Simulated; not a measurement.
# F6Cs3Sc, PBE: a self-consistent calculation at fixed positions

Program: an electronic-structure code (development build), plane waves with its own PAW datasets. The cell is a known structure type with other elements put in, at an estimated volume. It was generated, and needn't be a real material.

## Input

Lengths are in Å, energies in eV and positions fractional. Keys for the starting density, mixing and convergence are left out.

```yaml
crystal:
  lattice:
    - [0.0, 6.495747, 0.0]
    - [6.495747, 0.0, 0.0]
    - [3.247873, 3.247873, -4.66107]
  atoms:
    - { symbol: F, position: [0.21, 0.21, 0.58] }
    - { symbol: F, position: [0.79, 0.79, 0.42] }
    - { symbol: Cs, position: [0.75, 0.25, 0.5] }
    - { symbol: Cs, position: [0.25, 0.75, 0.5] }
    - { symbol: Cs, position: [0.5, 0.5, 0.0] }
    - { symbol: F, position: [0.0, 0.29, 0.0] }
    - { symbol: F, position: [0.29, 0.0, 0.0] }
    - { symbol: F, position: [0.0, 0.71, 0.0] }
    - { symbol: F, position: [0.71, 0.0, 0.0] }
    - { symbol: Sc, position: [0.0, 0.0, 0.0] }
kpoints:
  mp_grid: { grid: [4, 4, 4], shift: [0.0, 0.0, 0.0] }
magnetization:
  spin_polarized: false
scf:
  occupations: { method: fermi_dirac }
  lower_state_search: "off"
hamiltonian:
  pseudopotentials: { kind: paw }
  xc: pbe
basis:
  ecutwfc: 420
```

## Result

- Free energy: -24012.4346 eV per cell, -2401.2435 eV per atom (its zero depends on the PAW datasets)
- Energy extrapolated to zero smearing: -24012.4346 eV per cell
- Valence electrons: 80
- k-points at the start of the run: 13
- Spin: not polarised

Electrons near each atom are the smooth valence density's integral over a sphere (radii in Å: F 0.96, Cs 1.40, Sc 1.40). The spheres may overlap, only waves up to 11 Å⁻¹ are summed, and the values aren't ionic charges.

| Atom | Electrons |
|---|---|
| F 1 | 6.74 |
| F 2 | 6.74 |
| Cs 3 | 6.75 |
| Cs 4 | 6.75 |
| Cs 5 | 6.72 |
| F 6 | 6.78 |
| F 7 | 6.78 |
| F 8 | 6.78 |
| F 9 | 6.78 |
| Sc 10 | 11.20 |

Long-wave Fourier components of the smooth valence density, as the integral over the cell of the density times exp(-iG·r), in electrons:

| h k l | d, Å | Re | Im |
|---|---|---|---|
| 1 0 1 | 5.330 | 15.9 | 0.00 |
| 0 1 0 | 5.330 | 15.9 | 0.00 |
| 0 1 1 | 5.330 | 15.9 | 0.00 |
| 1 0 0 | 5.330 | 15.9 | 0.00 |
| 0 0 1 | 4.661 | 17.3 | 0.00 |
| 1 1 1 | 4.593 | 9.17 | 0.00 |
| 1 -1 0 | 4.593 | 9.17 | 0.00 |
| 1 1 2 | 3.272 | 1.40 | 0.00 |
| 1 -1 1 | 3.272 | 1.40 | 0.00 |
| 1 1 0 | 3.272 | 1.40 | 0.00 |
| 1 -1 -1 | 3.272 | 1.40 | 0.00 |
| 0 2 1 | 3.248 | 30.3 | 0.00 |
| 2 0 1 | 3.248 | 30.3 | 0.00 |
| 0 1 2 | 2.803 | 4.12 | 0.00 |

This state isn't known to be the ground state.
